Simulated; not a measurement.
# Li6P2O8Sn4Sb4, PBE: a self-consistent calculation at fixed positions

Program: an electronic-structure code (development build), plane waves with its own PAW datasets. The cell is a stack of two films. It was generated, and needn't be a real material.

## Input

Lengths are in Å, energies in eV and positions fractional. Keys for the starting density, mixing and convergence are left out.

```yaml
crystal:
  lattice:
    - [5.706496, 0.008364, -0.017527]
    - [0.024268, -6.154905, -0.025955]
    - [-0.034917, 0.047821, 11.332314]
  atoms:
    - { symbol: Li, position: [0.002484, 0.350482, 0.124721] }
    - { symbol: Li, position: [0.355463, 0.375654, 0.323053] }
    - { symbol: Li, position: [0.005411, 0.867634, 0.125663] }
    - { symbol: Li, position: [0.353324, 0.854884, 0.335391] }
    - { symbol: Li, position: [0.51166, 0.584385, 0.126492] }
    - { symbol: Li, position: [0.849841, 0.078513, 0.327668] }
    - { symbol: P, position: [0.502902, 0.109912, 0.1345] }
    - { symbol: P, position: [0.870978, 0.601888, 0.334038] }
    - { symbol: O, position: [0.394287, 0.314888, 0.101746] }
    - { symbol: O, position: [0.98838, 0.419295, 0.28125] }
    - { symbol: O, position: [0.372755, 0.875484, 0.107056] }
    - { symbol: O, position: [0.995447, 0.821168, 0.280085] }
    - { symbol: O, position: [0.782816, 0.080974, 0.099726] }
    - { symbol: O, position: [0.584827, 0.615555, 0.294422] }
    - { symbol: O, position: [0.832269, 0.598149, 0.071724] }
    - { symbol: O, position: [0.51022, 0.123457, 0.276497] }
    - { symbol: Sn, position: [0.288367, 0.040625, 0.552981] }
    - { symbol: Sn, position: [0.264357, 0.522816, 0.840807] }
    - { symbol: Sn, position: [0.800573, 0.518943, 0.560467] }
    - { symbol: Sn, position: [0.780547, 0.048261, 0.843189] }
    - { symbol: Sb, position: [0.779162, 0.508669, 0.85139] }
    - { symbol: Sb, position: [0.766562, 0.010974, 0.559927] }
    - { symbol: Sb, position: [0.273245, 0.050402, 0.849809] }
    - { symbol: Sb, position: [0.28445, 0.517958, 0.546682] }
kpoints:
  mp_grid: { grid: [3, 3, 2], shift: [0.5, 0.0, 0.5] }
magnetization:
  spin_polarized: false
scf:
  occupations: { method: fermi_dirac }
  lower_state_search: "off"
hamiltonian:
  pseudopotentials: { kind: paw }
  xc: pbe
total_charge: -1
basis:
  ecutwfc: 420
```

## Result

- Free energy: -57314.8671 eV per cell, -2388.1195 eV per atom (its zero depends on the PAW datasets)
- Energy extrapolated to zero smearing: -57314.7647 eV per cell
- Valence electrons: 193
- k-points at the start of the run: 9
- Spin: not polarised

Electrons near each atom are the smooth valence density's integral over a sphere (radii in Å: Li 1.40, P 1.39, O 0.95, Sn 1.40, Sb 1.40). The spheres may overlap, only waves up to 11 Å⁻¹ are summed, and the values aren't ionic charges.

| Atom | Electrons |
|---|---|
| Li 1 | 3.62 |
| Li 2 | 3.41 |
| Li 3 | 3.99 |
| Li 4 | 3.12 |
| Li 5 | 3.96 |
| Li 6 | 3.27 |
| P 7 | 8.91 |
| P 8 | 7.90 |
| O 9 | 5.99 |
| O 10 | 6.02 |
| O 11 | 5.76 |
| O 12 | 5.83 |
| O 13 | 5.78 |
| O 14 | 5.77 |
| O 15 | 5.51 |
| O 16 | 5.88 |
| Sn 17 | 12.27 |
| Sn 18 | 12.21 |
| Sn 19 | 12.30 |
| Sn 20 | 12.21 |
| Sb 21 | 13.08 |
| Sb 22 | 13.21 |
| Sb 23 | 13.14 |
| Sb 24 | 13.21 |

Long-wave Fourier components of the smooth valence density, as its integral over the cell times exp(-iG·r), in electrons:

| h k l | d, Å | Re | Im |
|---|---|---|---|
| 0 0 1 | 11.332 | -3.21 | 6.83 |
| 0 1 0 | 6.155 | -2.04 | -4.53 |
| 1 0 0 | 5.706 | -2.76 | 7.38 |
| 0 0 2 | 5.666 | 1.76 | 1.08 |
| 0 1 -1 | 5.428 | -2.94 | -4.60 |
| 0 1 1 | 5.389 | 8.51 | -4.16 |
| 1 0 -1 | 5.109 | -6.37 | -1.53 |
| 1 0 1 | 5.084 | 1.72 | 6.31 |
| 1 1 0 | 4.190 | -11.3 | 4.68 |
| 0 1 -2 | 4.186 | 0.91 | 6.31 |
| 1 -1 0 | 4.179 | -4.40 | -8.33 |
| 0 1 2 | 4.151 | 0.20 | -6.38 |
| 1 0 -2 | 4.033 | -3.87 | -7.65 |
| 1 0 2 | 4.008 | 0.27 | 4.56 |

This state isn't known to be the ground state.
